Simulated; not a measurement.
# O6NiMoSr2, a composed functional: a self-consistent calculation at fixed positions

Program: an electronic-structure code (development build), plane waves with its own PAW datasets. The cell is strained, with displaced atoms. It was generated, and needn't be a real material.

## Input

Lengths are in Å, energies in eV and positions fractional. Keys for the starting density, mixing and convergence are left out.

```yaml
crystal:
  lattice:
    - [-0.01851, 5.567057, -0.225988]
    - [5.679605, -0.01851, -0.042797]
    - [2.860992, 2.935038, -3.980495]
  atoms:
    - { symbol: O, position: [0.240582, 0.239468, 0.524813] }
    - { symbol: O, position: [0.737175, 0.765598, 0.491765] }
    - { symbol: Ni, position: [0.489607, 0.512852, 0.994103] }
    - { symbol: Mo, position: [0.984958, 0.997005, 0.020748] }
    - { symbol: Sr, position: [0.732434, 0.195954, 0.545697] }
    - { symbol: Sr, position: [0.283922, 0.770247, 0.489331] }
    - { symbol: O, position: [0.225629, 0.262939, 0.985787] }
    - { symbol: O, position: [0.267524, 0.768503, 0.992032] }
    - { symbol: O, position: [0.775893, 0.739412, 0.001928] }
    - { symbol: O, position: [0.761979, 0.238224, 0.997684] }
kpoints:
  mp_grid: { grid: [4, 4, 5], shift: [0.5, 0.0, 0.5] }
magnetization:
  spin_polarized: false
scf:
  occupations: { method: cold, width: 0.0816 }
  lower_state_search: "off"
hamiltonian:
  pseudopotentials: { kind: paw }
  xc:
    exchange: { pbe: { weight: 1.0, kappa: 1.255, mu: 0.2092 } }
    correlation: pbe
basis:
  ecutwfc: 420
```

## Result

- Free energy: -21290.0280 eV per cell, -2129.0028 eV per atom (its zero depends on the PAW datasets)
- Energy extrapolated to zero smearing: -21290.0287 eV per cell
- Valence electrons: 88
- k-points at the start of the run: 40
- Spin: not polarised

Electrons near each atom are the smooth valence density's integral over a sphere (radii in Å: O 0.95, Ni 1.38, Mo 1.40, Sr 1.40). The spheres may overlap, only waves up to 11 Å⁻¹ are summed, and the values aren't ionic charges.

| Atom | Electrons |
|---|---|
| O 1 | 5.73 |
| O 2 | 5.82 |
| Ni 3 | 17.97 |
| Mo 4 | 14.10 |
| Sr 5 | 8.11 |
| Sr 6 | 8.07 |
| O 7 | 5.75 |
| O 8 | 5.73 |
| O 9 | 5.71 |
| O 10 | 5.75 |

Long-wave Fourier components of the smooth valence density, as its integral over the cell times exp(-iG·r), in electrons:

| h k l | d, Å | Re | Im |
|---|---|---|---|
| 1 0 1 | 4.685 | -1.91 | -1.80 |
| 0 1 1 | 4.600 | -5.32 | -0.36 |
| 0 1 0 | 4.530 | -1.06 | 1.73 |
| 1 0 0 | 4.332 | -6.18 | -0.01 |
| 1 -1 0 | 3.985 | 22.2 | 6.51 |
| 1 1 1 | 3.955 | 22.8 | -0.26 |
| 0 0 1 | 3.836 | 22.6 | 1.89 |
| 1 1 2 | 2.855 | 20.3 | -2.29 |
| 0 2 1 | 2.840 | 19.8 | -2.29 |
| 1 -1 1 | 2.833 | 19.3 | 0.18 |
| 2 0 1 | 2.776 | 19.8 | 2.64 |
| 1 -1 -1 | 2.700 | 18.9 | 1.81 |
| 1 1 0 | 2.663 | 18.2 | -0.33 |
| 1 2 2 | 2.432 | -3.49 | -0.80 |

This state isn't known to be the ground state.
